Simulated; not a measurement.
# Ir4Se8, a composed functional: a self-consistent calculation at fixed positions

Program: an electronic-structure code (development build), plane waves with its own PAW datasets. The cell is a slab in vacuum. It was generated, and needn't be a real material.

## Input

Lengths are in Å, energies in eV and positions fractional. Keys for the starting density, mixing and convergence are left out.

```yaml
crystal:
  lattice:
    - [6.150608, 0.0, 0.0]
    - [-0.031091, 5.837146, 0.0]
    - [0.0, 0.0, 13.989453]
  atoms:
    - { symbol: Ir, position: [0.014384, 0.976837, 0.324127] }
    - { symbol: Ir, position: [0.003578, 0.504805, 0.110203] }
    - { symbol: Ir, position: [0.52266, 0.995593, 0.104894] }
    - { symbol: Ir, position: [0.505467, 0.48798, 0.312185] }
    - { symbol: Se, position: [0.414163, 0.388302, 0.063951] }
    - { symbol: Se, position: [0.615606, 0.872587, 0.365169] }
    - { symbol: Se, position: [0.126612, 0.588347, 0.271308] }
    - { symbol: Se, position: [0.896027, 0.091985, 0.146543] }
    - { symbol: Se, position: [0.608031, 0.592109, 0.160672] }
    - { symbol: Se, position: [0.389595, 0.088725, 0.278763] }
    - { symbol: Se, position: [0.890931, 0.36616, 0.379121] }
    - { symbol: Se, position: [0.114392, 0.889294, 0.058367] }
kpoints:
  mp_grid: { grid: [3, 3, 1], shift: [0.0, 0.0, 0.0] }
magnetization:
  spin_polarized: false
scf:
  occupations: { method: cold, width: 0.2561 }
  lower_state_search: "off"
hamiltonian:
  pseudopotentials: { kind: paw }
  xc: { exchange: slater, correlation: pbe }
basis:
  ecutwfc: 420
```

## Result

- Free energy: -89051.8091 eV per cell, -7420.9841 eV per atom (its zero depends on the PAW datasets)
- Energy extrapolated to zero smearing: -89051.7959 eV per cell
- Valence electrons: 196
- k-points at the start of the run: 5
- Spin: not polarised

Electrons near each atom are the smooth valence density's integral over a sphere (radii in Å: Ir 1.40, Se 1.40). The spheres may overlap, only waves up to 11 Å⁻¹ are summed, and the values aren't ionic charges.

| Atom | Electrons |
|---|---|
| Ir 1 | 15.94 |
| Ir 2 | 15.96 |
| Ir 3 | 15.98 |
| Ir 4 | 16.14 |
| Se 5 | 15.23 |
| Se 6 | 15.17 |
| Se 7 | 15.22 |
| Se 8 | 15.31 |
| Se 9 | 15.51 |
| Se 10 | 15.27 |
| Se 11 | 14.96 |
| Se 12 | 15.21 |

Long-wave Fourier components of the smooth valence density, as its integral over the cell times exp(-iG·r), in electrons:

| h k l | d, Å | Re | Im |
|---|---|---|---|
| 0 0 1 | 13.989 | 32.3 | -142 |
| 0 0 2 | 6.995 | -31.4 | -16.2 |
| 1 0 0 | 6.151 | -1.76 | 1.06 |
| 0 1 0 | 5.837 | 0.38 | 1.38 |
| 1 0 1 | 5.630 | 1.01 | -10.7 |
| 1 0 -1 | 5.630 | -4.60 | -15.8 |
| 0 1 1 | 5.387 | 2.00 | 1.91 |
| 0 1 -1 | 5.387 | -1.60 | -0.14 |
| 0 0 3 | 4.663 | 30.6 | -41.2 |
| 1 0 2 | 4.619 | -0.82 | 1.13 |
| 1 0 -2 | 4.619 | 9.17 | -0.73 |
| 0 1 2 | 4.482 | 3.55 | -0.43 |
| 0 1 -2 | 4.482 | 3.47 | -5.40 |
| 1 -1 0 | 4.245 | 1.71 | -0.59 |

This state isn't known to be the ground state.
